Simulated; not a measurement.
# ZnTl3, r2SCAN: a self-consistent calculation at fixed positions

Program: an electronic-structure code (development build), plane waves with its own PAW datasets. The cell is disordered. It was generated, and needn't be a real material.

## Input

Lengths are in Å, energies in eV and positions fractional. Keys for the starting density, mixing and convergence are left out.

```yaml
crystal:
  lattice:
    - [4.930111, 0.357497, 0.384256]
    - [0.131217, 4.535022, 0.068525]
    - [0.647178, -0.669903, 4.128796]
  atoms:
    - { symbol: Zn, position: [0.59838, 0.313963, 0.851881] }
    - { symbol: Tl, position: [0.620529, 0.854996, 0.232886] }
    - { symbol: Tl, position: [0.163945, 0.713169, 0.760922] }
    - { symbol: Tl, position: [0.070849, 0.188253, 0.336637] }
kpoints:
  mp_grid: { grid: [4, 4, 5], shift: [0.0, 0.5, 0.0] }
magnetization:
  spin_polarized: false
scf:
  occupations: { method: fermi_dirac }
  lower_state_search: "off"
hamiltonian:
  pseudopotentials: { kind: paw }
  xc: r2scan
basis:
  ecutwfc: 500
```

## Result

- Free energy: -37699.8260 eV per cell, -9424.9565 eV per atom (its zero depends on the PAW datasets)
- Energy extrapolated to zero smearing: -37699.7929 eV per cell
- Valence electrons: 51
- k-points at the start of the run: 40
- Spin: not polarised

Electrons near each atom are the smooth valence density's integral over a sphere (radii in Å: Zn 1.40, Tl 1.40). The spheres may overlap, only waves up to 11 Å⁻¹ are summed, and the values aren't ionic charges.

| Atom | Electrons |
|---|---|
| Zn 1 | 11.16 |
| Tl 2 | 11.45 |
| Tl 3 | 11.41 |
| Tl 4 | 11.44 |

Long-wave Fourier components of the smooth valence density, as its integral over the cell times exp(-iG·r), in electrons:

| h k l | d, Å | Re | Im |
|---|---|---|---|
| 1 0 0 | 4.795 | -1.52 | -0.01 |
| 0 1 0 | 4.451 | 3.30 | -1.25 |
| 0 0 1 | 4.075 | 2.72 | 0.10 |
| 1 0 1 | 3.541 | -3.38 | 2.88 |
| 1 1 0 | 3.510 | 5.13 | 1.12 |
| 0 1 -1 | 3.290 | -2.28 | 11.5 |
| 1 -1 0 | 3.061 | -2.62 | 1.32 |
| 1 -1 1 | 2.831 | 14.6 | -18.8 |
| 1 0 -1 | 2.799 | -10.9 | 6.63 |
| 0 1 1 | 2.784 | -3.06 | -10.3 |
| 1 1 1 | 2.714 | -9.92 | 22.0 |
| 1 1 -1 | 2.608 | 17.0 | -9.87 |
| 2 0 0 | 2.398 | 3.50 | -20.7 |
| 2 0 1 | 2.317 | 1.28 | -6.23 |

This state isn't known to be the ground state.
